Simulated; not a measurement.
# Sb2Ti2Na2, a composed functional: a self-consistent calculation at fixed positions

Program: an electronic-structure code (development build), plane waves with its own PAW datasets. The cell is a known structure type with other elements put in, at an estimated volume. It was generated, and needn't be a real material.

## Input

Lengths are in Å, energies in eV and positions fractional. Keys for the starting density, mixing and convergence are left out.

```yaml
crystal:
  lattice:
    - [4.268696, 0.0, 0.0]
    - [-2.134348, 3.6968, 0.0]
    - [0.0, 0.0, 9.600445]
  atoms:
    - { symbol: Sb, position: [0.3333, 0.6667, 0.25] }
    - { symbol: Sb, position: [0.6666, 0.3333, 0.75] }
    - { symbol: Ti, position: [0.3333, 0.6667, 0.75] }
    - { symbol: Ti, position: [0.6666, 0.3333, 0.25] }
    - { symbol: Na, position: [0.0, 0.0, 0.0] }
    - { symbol: Na, position: [0.0, 0.0, 0.5] }
kpoints:
  mp_grid: { grid: [5, 5, 2], shift: [0.0, 0.0, 0.0] }
magnetization:
  spin_polarized: false
scf:
  occupations: { method: fermi_dirac }
  lower_state_search: "off"
hamiltonian:
  pseudopotentials: { kind: paw }
  xc: { exchange: slater, correlation: vwn5 }
basis:
  ecutwfc: 420
```

## Result

- Free energy: -20504.8509 eV per cell, -3417.4751 eV per atom (its zero depends on the PAW datasets)
- Energy extrapolated to zero smearing: -20504.6717 eV per cell
- Valence electrons: 72
- k-points at the start of the run: 18
- Spin: not polarised

Electrons near each atom are the smooth valence density's integral over a sphere (radii in Å: Sb 1.40, Ti 1.40, Na 1.40). The spheres may overlap, only waves up to 11 Å⁻¹ are summed, and the values aren't ionic charges.

| Atom | Electrons |
|---|---|
| Sb 1 | 13.57 |
| Sb 2 | 13.57 |
| Ti 3 | 11.15 |
| Ti 4 | 11.15 |
| Na 5 | 8.28 |
| Na 6 | 8.28 |

Long-wave Fourier components of the smooth valence density, as its integral over the cell times exp(-iG·r), in electrons:

| h k l | d, Å | Re | Im |
|---|---|---|---|
| 0 0 2 | 4.800 | -27.7 | 0.00 |
| 0 1 0 | 3.697 | -4.48 | 0.00 |
| 1 0 0 | 3.697 | -4.49 | -0.01 |
| 1 -1 0 | 3.697 | -4.49 | -0.01 |
| 0 1 1 | 3.450 | 3.29 | 0.00 |
| 0 1 -1 | 3.450 | -3.29 | 0.00 |
| 1 0 1 | 3.450 | -3.29 | 0.00 |
| 1 0 -1 | 3.450 | 3.29 | 0.00 |
| 1 -1 1 | 3.450 | 3.29 | 0.00 |
| 1 -1 -1 | 3.450 | -3.29 | 0.00 |
| 0 1 2 | 2.929 | 29.1 | 0.00 |
| 0 1 -2 | 2.929 | 29.1 | 0.00 |
| 1 0 2 | 2.929 | 29.1 | 0.01 |
| 1 0 -2 | 2.929 | 29.1 | 0.01 |

This state isn't known to be the ground state.
